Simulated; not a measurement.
# Zr4O12Ba4, r2SCAN +U: a self-consistent calculation at fixed positions

Program: an electronic-structure code (development build), plane waves with its own PAW datasets. The cell is a crystal's, with a point defect. It was generated, and needn't be a real material.

## Input

Lengths are in Å, energies in eV and positions fractional. Keys for the starting density, mixing and convergence are left out.

```yaml
crystal:
  lattice:
    - [4.23862897, 4.23862897, 0.0]
    - [-4.23862897, 4.23862897, 0.0]
    - [0.0, 0.0, 8.47725794]
  atoms:
    - { symbol: Zr, position: [0.0, 0.0, 0.0] }
    - { symbol: Zr, position: [0.0, 0.0, 0.5] }
    - { symbol: Zr, position: [0.5, 0.5, 0.010077165] }
    - { symbol: Zr, position: [0.5, 0.5, 0.489922835] }
    - { symbol: O, position: [0.25, 0.75, 0.0] }
    - { symbol: O, position: [0.25, 0.75, 0.5] }
    - { symbol: O, position: [0.75, 0.25, 0.0] }
    - { symbol: O, position: [0.75, 0.25, 0.5] }
    - { symbol: O, position: [0.25, 0.25, 0.0] }
    - { symbol: O, position: [0.25, 0.25, 0.5] }
    - { symbol: O, position: [0.75, 0.75, 0.0] }
    - { symbol: O, position: [0.75, 0.75, 0.5] }
    - { symbol: O, position: [0.0, 0.0, 0.25] }
    - { symbol: O, position: [0.0, 0.0, 0.75] }
    - { symbol: O, position: [0.5, 0.5, 0.25] }
    - { symbol: O, position: [0.5, 0.5, 0.75], spin: 1.0 }
    - { symbol: Ba, position: [0.5, 0.0, 0.25] }
    - { symbol: Ba, position: [0.5, 0.0, 0.75] }
    - { symbol: Ba, position: [0.0, 0.5, 0.25] }
    - { symbol: Ba, position: [0.0, 0.5, 0.75] }
kpoints:
  mp_grid: { grid: [3, 3, 2], shift: [0.0, 0.0, 0.0] }
magnetization:
  spin_polarized: true
scf:
  occupations: { method: fermi_dirac }
hamiltonian:
  pseudopotentials: { kind: paw }
  xc: r2scan
  hubbard:
    projectors: all-electron-ortho-atomic
    sites: [{ species: O, l: p, u_eff: 7.2 }]
basis:
  ecutwfc: 500
total_charge: 1
```

## Result

- Free energy: -47481.4593 eV per cell, -2374.0730 eV per atom (its zero depends on the PAW datasets)
- Energy extrapolated to zero smearing: -47481.4593 eV per cell
- Valence electrons: 159
- k-points at the start of the run: 10 (the crystal's symmetry wasn't imposed)
- Spin: collinear
- Total spin moment of the cell: about 1.0 μB

Electrons near each atom are the smooth valence density's integral over a sphere (radii in Å: Zr 1.40, O 0.95, Ba 1.40). The spheres may overlap, only waves up to 11 Å⁻¹ are summed, and the values aren't ionic charges. The spin moments are the program's own, from other spheres that don't overlap.

| Atom | Electrons | Spin moment, μB |
|---|---|---|
| Zr 1 | 10.05 | 0.00 |
| Zr 2 | 10.05 | 0.00 |
| Zr 3 | 10.10 | -0.01 |
| Zr 4 | 10.10 | -0.01 |
| O 5 | 5.83 | 0.00 |
| O 6 | 5.83 | 0.00 |
| O 7 | 5.83 | 0.00 |
| O 8 | 5.83 | 0.00 |
| O 9 | 5.83 | 0.02 |
| O 10 | 5.83 | 0.02 |
| O 11 | 5.83 | 0.02 |
| O 12 | 5.83 | 0.02 |
| O 13 | 5.83 | 0.00 |
| O 14 | 5.83 | 0.00 |
| O 15 | 5.88 | 0.00 |
| O 16 | 5.55 | 0.84 |
| Ba 17 | 7.31 | 0.00 |
| Ba 18 | 7.30 | 0.00 |
| Ba 19 | 7.31 | 0.00 |
| Ba 20 | 7.30 | 0.00 |

Long-wave Fourier components of the smooth valence density, as its integral over the cell times exp(-iG·r), in electrons:

| h k l | d, Å | Re | Im |
|---|---|---|---|
| 0 0 1 | 8.477 | 0.00 | -1.54 |
| 0 1 0 | 5.994 | 0.34 | 0.00 |
| 1 0 0 | 5.994 | 0.34 | 0.00 |
| 0 1 1 | 4.894 | 0.00 | 1.36 |
| 0 1 -1 | 4.894 | 0.00 | -1.36 |
| 1 0 1 | 4.894 | 0.00 | 1.36 |
| 1 0 -1 | 4.894 | 0.00 | -1.36 |
| 0 0 2 | 4.239 | 31.1 | 0.00 |
| 1 1 0 | 4.239 | 30.5 | 0.00 |
| 1 -1 0 | 4.239 | 30.3 | 0.00 |
| 1 1 1 | 3.791 | 0.00 | -1.08 |
| 1 1 -1 | 3.791 | 0.00 | 1.08 |
| 1 -1 1 | 3.791 | 0.00 | -1.22 |
| 1 -1 -1 | 3.791 | 0.00 | 1.22 |

This state isn't known to be the ground state.
